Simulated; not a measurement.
# Li4H4Rh, PBEsol: a self-consistent calculation at fixed positions

Program: an electronic-structure code (development build), plane waves with its own PAW datasets. The cell is a slab in vacuum. It was generated, and needn't be a real material.

## Input

Lengths are in Å, energies in eV and positions fractional. Keys for the starting density, mixing and convergence are left out.

```yaml
crystal:
  lattice:
    - [5.061132, 0.0, 0.0]
    - [-1.715837, 3.857548, 0.0]
    - [0.0, 0.0, 17.499022]
  atoms:
    - { symbol: Li, position: [0.608506, 0.352275, 0.023533] }
    - { symbol: Li, position: [0.187706, 0.642064, 0.077927] }
    - { symbol: Li, position: [0.391053, 0.239739, 0.193802] }
    - { symbol: Li, position: [0.826703, 0.952963, 0.134912] }
    - { symbol: H, position: [0.364309, 0.7176, 0.177446] }
    - { symbol: H, position: [0.788822, 0.448603, 0.1446] }
    - { symbol: H, position: [0.63608, 0.853302, 0.032001] }
    - { symbol: H, position: [0.225055, 0.161842, 0.069556] }
    - { symbol: Rh, position: [0.998116, 0.544821, 0.236662] }
kpoints:
  mp_grid: { grid: [4, 5, 1], shift: [0.0, 0.0, 0.0] }
magnetization:
  spin_polarized: false
scf:
  occupations: { method: fermi_dirac }
  lower_state_search: "off"
hamiltonian:
  pseudopotentials: { kind: paw }
  xc: pbesol
basis:
  ecutwfc: 420
```

## Result

- Free energy: -7212.1789 eV per cell, -801.3532 eV per atom (its zero depends on the PAW datasets)
- Energy extrapolated to zero smearing: -7212.1258 eV per cell
- Valence electrons: 33
- k-points at the start of the run: 11
- Spin: not polarised

Electrons near each atom are the smooth valence density's integral over a sphere (radii in Å: Li 1.40, H 0.66, Rh 1.40). The spheres may overlap, only waves up to 11 Å⁻¹ are summed, and the values aren't ionic charges.

| Atom | Electrons |
|---|---|
| Li 1 | 2.51 |
| Li 2 | 2.63 |
| Li 3 | 2.62 |
| Li 4 | 2.69 |
| H 5 | 0.59 |
| H 6 | 0.61 |
| H 7 | 0.60 |
| H 8 | 0.61 |
| Rh 9 | 15.96 |

Long-wave Fourier components of the smooth valence density, as its integral over the cell times exp(-iG·r), in electrons:

| h k l | d, Å | Re | Im |
|---|---|---|---|
| 0 0 1 | 17.499 | 12.8 | -25.8 |
| 0 0 2 | 8.749 | -13.5 | -13.3 |
| 0 0 3 | 5.833 | -6.35 | 9.02 |
| 1 0 0 | 4.624 | 11.4 | -0.04 |
| 1 0 1 | 4.471 | -0.95 | -12.1 |
| 1 0 -1 | 4.471 | 0.34 | 12.9 |
| 0 0 4 | 4.375 | 11.5 | 3.72 |
| 1 0 2 | 4.088 | -13.6 | -0.96 |
| 1 0 -2 | 4.088 | -12.8 | 3.05 |
| 0 1 0 | 3.857 | -12.3 | 2.60 |
| 1 -1 0 | 3.824 | -11.2 | -4.64 |
| 0 1 1 | 3.767 | 1.35 | 11.6 |
| 0 1 -1 | 3.767 | -4.35 | -11.5 |
| 1 -1 1 | 3.736 | -4.90 | 10.1 |

This state isn't known to be the ground state.
